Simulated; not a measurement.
# KScSe2, a composed functional: a self-consistent calculation at fixed positions

Program: an electronic-structure code (development build), plane waves with its own PAW datasets. The cell is a known structure type with other elements put in, then strained and with its atoms displaced. It was generated, and needn't be a real material.

## Input

Lengths are in Å, energies in eV and positions fractional. Keys for the starting density, mixing and convergence are left out.

```yaml
crystal:
  lattice:
    - [1.987579, 3.442773, 0.000623]
    - [-1.988737, 3.443442, -0.000279]
    - [0.001975, -2.295053, 7.002628]
  atoms:
    - { symbol: K, position: [0.997929, 0.977819, 0.004014] }
    - { symbol: Sc, position: [0.464013, 0.537529, 0.49031] }
    - { symbol: Se, position: [0.246922, 0.247451, 0.73616] }
    - { symbol: Se, position: [0.782188, 0.74528, 0.287596] }
kpoints:
  mp_grid: { grid: [3, 3, 2], shift: [0, 0, 0] }
magnetization:
  spin_polarized: false
scf:
  occupations: { method: fermi_dirac }
hamiltonian:
  pseudopotentials: { kind: paw }
  xc:
    exchange: pbe
    correlation: pbe
    exx: { coeff: 0.408, omega: 0.332 }
basis:
  ecutwfc: 420
```

## Result

The hybrid ran on the mesh above. Its free energy and density were then corrected to a 5×5×3 mesh, by adding the change that a PBE run showed between the two meshes.

- Free energy: -14625.0898 eV per cell, -3656.2725 eV per atom (its zero depends on the PAW datasets)
- Valence electrons: 52
- k-points at the start of the run: 10
- Spin: not polarised

Electrons near each atom are the smooth valence density's integral over a sphere (radii in Å: K 1.40, Sc 1.40, Se 1.40). The spheres may overlap, only waves up to 11 Å⁻¹ are summed, and the values aren't ionic charges.

| Atom | Electrons |
|---|---|
| K 1 | 7.97 |
| Sc 2 | 9.31 |
| Se 3 | 15.14 |
| Se 4 | 15.23 |

Long-wave Fourier components of the smooth valence density, as its integral over the cell times exp(-iG·r), in electrons:

| h k l | d, Å | Re | Im |
|---|---|---|---|
| 0 0 1 | 7.003 | -6.46 | -0.36 |
| 0 0 2 | 3.501 | -9.94 | 3.93 |
| 0 1 0 | 3.398 | -1.19 | 2.39 |
| 1 0 0 | 3.398 | 1.63 | -1.69 |
| 1 1 -1 | 3.398 | 0.13 | 1.47 |
| 0 1 -1 | 3.273 | -11.0 | -3.29 |
| 1 1 0 | 3.272 | -11.0 | 2.34 |
| 1 0 -1 | 3.271 | -11.1 | 1.72 |
| 1 0 1 | 2.880 | 30.8 | -1.79 |
| 0 1 1 | 2.880 | 31.8 | -1.59 |
| 1 1 -2 | 2.879 | 31.4 | 1.88 |
| 0 1 -2 | 2.664 | 5.64 | 3.95 |
| 1 1 1 | 2.663 | 4.15 | -0.47 |
| 1 0 -2 | 2.663 | 3.20 | -0.09 |

This state isn't known to be the ground state.
